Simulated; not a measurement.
# Cd2In2S4, BLYP: a self-consistent calculation at fixed positions

Program: an electronic-structure code (development build), plane waves with its own PAW datasets. The cell is a known structure type with other elements put in, then strained and with its atoms displaced. It was generated, and needn't be a real material.

## Input

Lengths are in Å, energies in eV and positions fractional. Keys for the starting density, mixing and convergence are left out.

```yaml
crystal:
  lattice:
    - [-0.036165, 5.73406, -0.043851]
    - [5.761047, -0.036165, 0.010488]
    - [2.851928, 2.892901, -5.835938]
  atoms:
    - { symbol: Cd, position: [0.993929, 0.025973, 0.988344] }
    - { symbol: Cd, position: [0.762704, 0.239873, 0.563544] }
    - { symbol: In, position: [0.487293, 0.49551, 0.997686] }
    - { symbol: In, position: [0.273942, 0.760559, 0.505749] }
    - { symbol: S, position: [0.330119, 0.29769, 0.798801] }
    - { symbol: S, position: [0.721001, 0.13813, 0.206864] }
    - { symbol: S, position: [0.885714, 0.901459, 0.756638] }
    - { symbol: S, position: [0.100613, 0.610174, 0.261403] }
kpoints:
  mp_grid: { grid: [4, 4, 3], shift: [0.0, 0.5, 0.5] }
magnetization:
  spin_polarized: false
scf:
  occupations: { method: fermi_dirac }
  lower_state_search: "off"
hamiltonian:
  pseudopotentials: { kind: paw }
  xc: blyp
basis:
  ecutwfc: 420
```

## Result

- Free energy: -31392.9184 eV per cell, -3924.1148 eV per atom (its zero depends on the PAW datasets)
- Energy extrapolated to zero smearing: -31392.8610 eV per cell
- Valence electrons: 90
- k-points at the start of the run: 24
- Spin: not polarised

Electrons near each atom are the smooth valence density's integral over a sphere (radii in Å: Cd 1.40, In 1.40, S 1.32). The spheres may overlap, only waves up to 11 Å⁻¹ are summed, and the values aren't ionic charges.

| Atom | Electrons |
|---|---|
| Cd 1 | 19.71 |
| Cd 2 | 19.01 |
| In 3 | 11.43 |
| In 4 | 11.42 |
| S 5 | 5.81 |
| S 6 | 5.70 |
| S 7 | 5.62 |
| S 8 | 5.39 |

Long-wave Fourier components of the smooth valence density, as its integral over the cell times exp(-iG·r), in electrons:

| h k l | d, Å | Re | Im |
|---|---|---|---|
| 0 0 1 | 5.819 | 3.95 | 8.58 |
| 1 0 1 | 5.174 | 2.20 | -5.24 |
| 0 1 0 | 5.170 | 10.1 | -12.1 |
| 0 1 1 | 5.156 | 13.1 | 4.51 |
| 1 0 0 | 5.112 | 10.6 | 7.37 |
| 1 -1 0 | 4.089 | 0.16 | 8.04 |
| 1 1 1 | 4.038 | 1.63 | 7.44 |
| 1 -1 1 | 3.367 | 44.9 | 8.31 |
| 1 1 2 | 3.331 | 39.5 | -23.8 |
| 1 -1 -1 | 3.325 | 43.3 | -6.34 |
| 1 1 0 | 3.305 | 44.2 | 7.88 |
| 1 0 2 | 3.236 | 15.1 | 2.22 |
| 0 1 -1 | 3.223 | -1.03 | -2.44 |
| 0 1 2 | 3.212 | -3.29 | -4.14 |

This state isn't known to be the ground state.
